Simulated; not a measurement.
# Ce2Cr2O8, a composed functional: a self-consistent calculation at fixed positions

Program: an electronic-structure code (development build), plane waves with its own PAW datasets. The cell is a known structure type with other elements put in, at an estimated volume. It was generated, and needn't be a real material.

## Input

Lengths are in Å, energies in eV and positions fractional. Keys for the starting density, mixing and convergence are left out.

```yaml
crystal:
  lattice:
    - [-3.656682, 3.656682, 3.22045]
    - [3.656682, -3.656682, 3.22045]
    - [3.656682, 3.656682, -3.22045]
  atoms:
    - { symbol: Ce, position: [0.0, 0.0, 0.0] }
    - { symbol: Ce, position: [0.75, 0.25, 0.5] }
    - { symbol: Cr, position: [0.5, 0.5, 0.0] }
    - { symbol: Cr, position: [0.25, 0.75, 0.5] }
    - { symbol: O, position: [0.514, 0.332, 0.182] }
    - { symbol: O, position: [0.082, 0.4, 0.318] }
    - { symbol: O, position: [0.15, 0.332, 0.818] }
    - { symbol: O, position: [0.082, 0.764, 0.682] }
    - { symbol: O, position: [0.236, 0.918, 0.318] }
    - { symbol: O, position: [0.668, 0.486, 0.818] }
    - { symbol: O, position: [0.6, 0.918, 0.682] }
    - { symbol: O, position: [0.668, 0.85, 0.182] }
kpoints:
  mp_grid: { grid: [4, 4, 4], shift: [0.5, 0.5, 0.5] }
magnetization:
  spin_polarized: false
scf:
  occupations: { method: fermi_dirac, width: 0.075 }
  lower_state_search: standard
hamiltonian:
  pseudopotentials: { kind: paw }
  xc: { exchange: r2scan, correlation: pbe }
basis:
  ecutwfc: 500
```

## Result

- Free energy: -24503.4730 eV per cell, -2041.9561 eV per atom (its zero depends on the PAW datasets)
- Energy extrapolated to zero smearing: -24503.3284 eV per cell
- Valence electrons: 100
- k-points at the start of the run: 11
- Spin: not polarised

Electrons near each atom are the smooth valence density's integral over a sphere (radii in Å: Ce 1.40, Cr 1.40, O 0.95). The spheres may overlap, only waves up to 11 Å⁻¹ are summed, and the values aren't ionic charges.

| Atom | Electrons |
|---|---|
| Ce 1 | 9.21 |
| Ce 2 | 9.21 |
| Cr 3 | 15.86 |
| Cr 4 | 15.86 |
| O 5 | 5.76 |
| O 6 | 5.76 |
| O 7 | 5.76 |
| O 8 | 5.76 |
| O 9 | 5.76 |
| O 10 | 5.76 |
| O 11 | 5.76 |
| O 12 | 5.76 |

Long-wave Fourier components of the smooth valence density, as its integral over the cell times exp(-iG·r), in electrons:

| h k l | d, Å | Re | Im |
|---|---|---|---|
| 1 0 -1 | 4.834 | -5.73 | 5.73 |
| 0 1 0 | 4.834 | -5.73 | 5.73 |
| 0 1 -1 | 4.834 | -5.73 | -5.73 |
| 1 0 0 | 4.834 | -5.73 | -5.73 |
| 1 -1 -1 | 3.657 | 39.2 | 0.00 |
| 1 -1 1 | 3.657 | 39.2 | 0.00 |
| 1 0 -2 | 2.916 | -11.9 | -11.9 |
| 1 -2 0 | 2.916 | -11.9 | 11.9 |
| 2 -1 0 | 2.916 | -11.9 | 11.9 |
| 2 -1 -1 | 2.916 | -11.9 | -11.9 |
| 0 1 1 | 2.916 | -11.9 | -11.9 |
| 0 1 -2 | 2.916 | -11.9 | 11.9 |
| 1 0 1 | 2.916 | -11.9 | 11.9 |
| 1 -2 1 | 2.916 | -11.9 | -11.9 |

This state isn't known to be the ground state.
